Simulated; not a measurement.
# Au4La4Mg4, r2SCAN: a self-consistent calculation at fixed positions

Program: an electronic-structure code (development build), plane waves with its own PAW datasets. The cell is a slab in vacuum. It was generated, and needn't be a real material.

## Input

Lengths are in Å, energies in eV and positions fractional. Keys for the starting density, mixing and convergence are left out.

```yaml
crystal:
  lattice:
    - [7.560406, 0.0, 0.0]
    - [0.001402, 4.609678, 0.0]
    - [0.0, 0.0, 24.46809553]
  atoms:
    - { symbol: Au, position: [0.258658, 0.256269, 0.45516979] }
    - { symbol: Au, position: [0.284907, 0.731165, 0.62552886] }
    - { symbol: Au, position: [0.745915, 0.289893, 0.35903228] }
    - { symbol: Au, position: [0.760122, 0.740026, 0.54970265] }
    - { symbol: La, position: [0.068168, 0.291728, 0.56259834] }
    - { symbol: La, position: [0.465121, 0.817512, 0.3890029] }
    - { symbol: La, position: [0.562327, 0.232389, 0.6188632] }
    - { symbol: La, position: [0.970787, 0.790759, 0.43777969] }
    - { symbol: Mg, position: [0.146909, 0.212568, 0.34739116] }
    - { symbol: Mg, position: [0.352155, 0.765637, 0.52138732] }
    - { symbol: Mg, position: [0.661842, 0.301495, 0.47297895] }
    - { symbol: Mg, position: [0.88904, 0.835293, 0.65260884] }
kpoints:
  mp_grid: { grid: [3, 4, 1], shift: [0.5, 0.5, 0.0] }
magnetization:
  spin_polarized: false
scf:
  occupations: { method: fermi_dirac }
  lower_state_search: "off"
hamiltonian:
  pseudopotentials: { kind: paw }
  xc: r2scan
efield:
  axis: 3
  dipole_correction: true
  amplitude: -0.21
basis:
  ecutwfc: 500
```

## Result

- Free energy: -85421.0261 eV per cell, -7118.4188 eV per atom (its zero depends on the PAW datasets)
- Energy extrapolated to zero smearing: -85420.8357 eV per cell
- Valence electrons: 160
- k-points at the start of the run: 6
- Spin: not polarised

Electrons near each atom are the smooth valence density's integral over a sphere (radii in Å: Au 1.40, La 1.40, Mg 1.40). The spheres may overlap, only waves up to 11 Å⁻¹ are summed, and the values aren't ionic charges.

| Atom | Electrons |
|---|---|
| Au 1 | 17.97 |
| Au 2 | 17.90 |
| Au 3 | 17.80 |
| Au 4 | 17.90 |
| La 5 | 8.20 |
| La 6 | 8.17 |
| La 7 | 8.15 |
| La 8 | 8.17 |
| Mg 9 | 8.83 |
| Mg 10 | 9.02 |
| Mg 11 | 8.91 |
| Mg 12 | 8.84 |

Long-wave Fourier components of the smooth valence density, as its integral over the cell times exp(-iG·r), in electrons:

| h k l | d, Å | Re | Im |
|---|---|---|---|
| 0 0 1 | 24.468 | -128 | -0.52 |
| 0 0 2 | 12.234 | 55.7 | -0.85 |
| 0 0 3 | 8.156 | 10.4 | 3.49 |
| 1 0 0 | 7.560 | -1.76 | -1.22 |
| 1 0 1 | 7.223 | 8.29 | 1.83 |
| 1 0 -1 | 7.223 | -2.59 | 3.12 |
| 1 0 2 | 6.431 | -9.54 | -3.95 |
| 1 0 -2 | 6.431 | 0.62 | -5.28 |
| 0 0 4 | 6.117 | -34.6 | -4.43 |
| 1 0 3 | 5.545 | 0.41 | 4.80 |
| 1 0 -3 | 5.545 | 6.88 | 4.36 |
| 0 0 5 | 4.894 | 17.3 | 1.31 |
| 1 0 4 | 4.755 | 16.2 | -3.09 |
| 1 0 -4 | 4.755 | -16.5 | 0.46 |

This state isn't known to be the ground state.
